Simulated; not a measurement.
# VF6Cs2Tl, LDA with spin-orbit coupling: a self-consistent calculation at fixed positions

Program: an electronic-structure code (development build), plane waves with its own PAW datasets. The cell matches entry 1534151 of the Crystallography Open Database, at 1.030 times its volume per atom.

## Input

Lengths are in Å, energies in eV and positions fractional. Keys for the starting density, mixing and convergence are left out.

```yaml
crystal:
  lattice:
    - [0.0, 4.662379, 4.662379]
    - [4.662379, 0.0, 4.662379]
    - [4.662379, 4.662379, 0.0]
  atoms:
    - { symbol: V, position: [0.0, 0.0, 0.0] }
    - { symbol: F, position: [0.79, 0.21, 0.21] }
    - { symbol: F, position: [0.21, 0.79, 0.21] }
    - { symbol: F, position: [0.21, 0.79, 0.79] }
    - { symbol: F, position: [0.79, 0.21, 0.79] }
    - { symbol: F, position: [0.21, 0.21, 0.79] }
    - { symbol: F, position: [0.79, 0.79, 0.21] }
    - { symbol: Cs, position: [0.25, 0.25, 0.25] }
    - { symbol: Cs, position: [0.75, 0.75, 0.75] }
    - { symbol: Tl, position: [0.5, 0.5, 0.5] }
kpoints:
  mp_grid: { grid: [4, 4, 4], shift: [0.0, 0.0, 0.0] }
magnetization:
  noncollinear: true
  spin_orbit: true
scf:
  occupations: { method: fermi_dirac }
hamiltonian:
  pseudopotentials: { kind: paw_fr }
  xc: lda
basis:
  ecutwfc: 420
```

## Result

- Free energy: -29830.6162 eV per cell, -2983.0616 eV per atom (its zero depends on the PAW datasets)
- Energy extrapolated to zero smearing: -29830.4294 eV per cell
- Valence electrons: 86
- k-points at the start of the run: 8
- Spin: spinor wavefunctions, with every site's spin moment under 0.01 μB

Electrons near each atom are the smooth valence density's integral over a sphere (radii in Å: V 1.40, F 0.96, Cs 1.40, Tl 1.40). The spheres may overlap, only waves up to 11 Å⁻¹ are summed, and the values aren't ionic charges.

| Atom | Electrons |
|---|---|
| V 1 | 12.87 |
| F 2 | 6.67 |
| F 3 | 6.67 |
| F 4 | 6.67 |
| F 5 | 6.67 |
| F 6 | 6.67 |
| F 7 | 6.67 |
| Cs 8 | 6.66 |
| Cs 9 | 6.66 |
| Tl 10 | 11.13 |

Long-wave Fourier components of the smooth valence density, as its integral over the cell times exp(-iG·r), in electrons:

| h k l | d, Å | Re | Im |
|---|---|---|---|
| 0 0 1 | 5.384 | 10.4 | 0.00 |
| 0 1 0 | 5.384 | 10.4 | 0.00 |
| 1 0 0 | 5.384 | 10.4 | 0.00 |
| 1 1 1 | 5.384 | 10.4 | 0.00 |
| 0 1 1 | 4.662 | 23.5 | 0.00 |
| 1 0 1 | 4.662 | 23.5 | 0.00 |
| 1 1 0 | 4.662 | 23.5 | 0.00 |
| 1 2 1 | 3.297 | 14.7 | 0.00 |
| 2 1 1 | 3.297 | 14.7 | 0.00 |
| 0 1 -1 | 3.297 | 14.7 | 0.00 |
| 1 0 -1 | 3.297 | 14.7 | 0.00 |
| 1 1 2 | 3.297 | 14.7 | 0.00 |
| 1 -1 0 | 3.297 | 14.7 | 0.00 |
| 0 1 2 | 2.812 | -0.62 | 0.00 |

A later search on this cell and these settings reached a lower state, so the state above isn't the ground state.
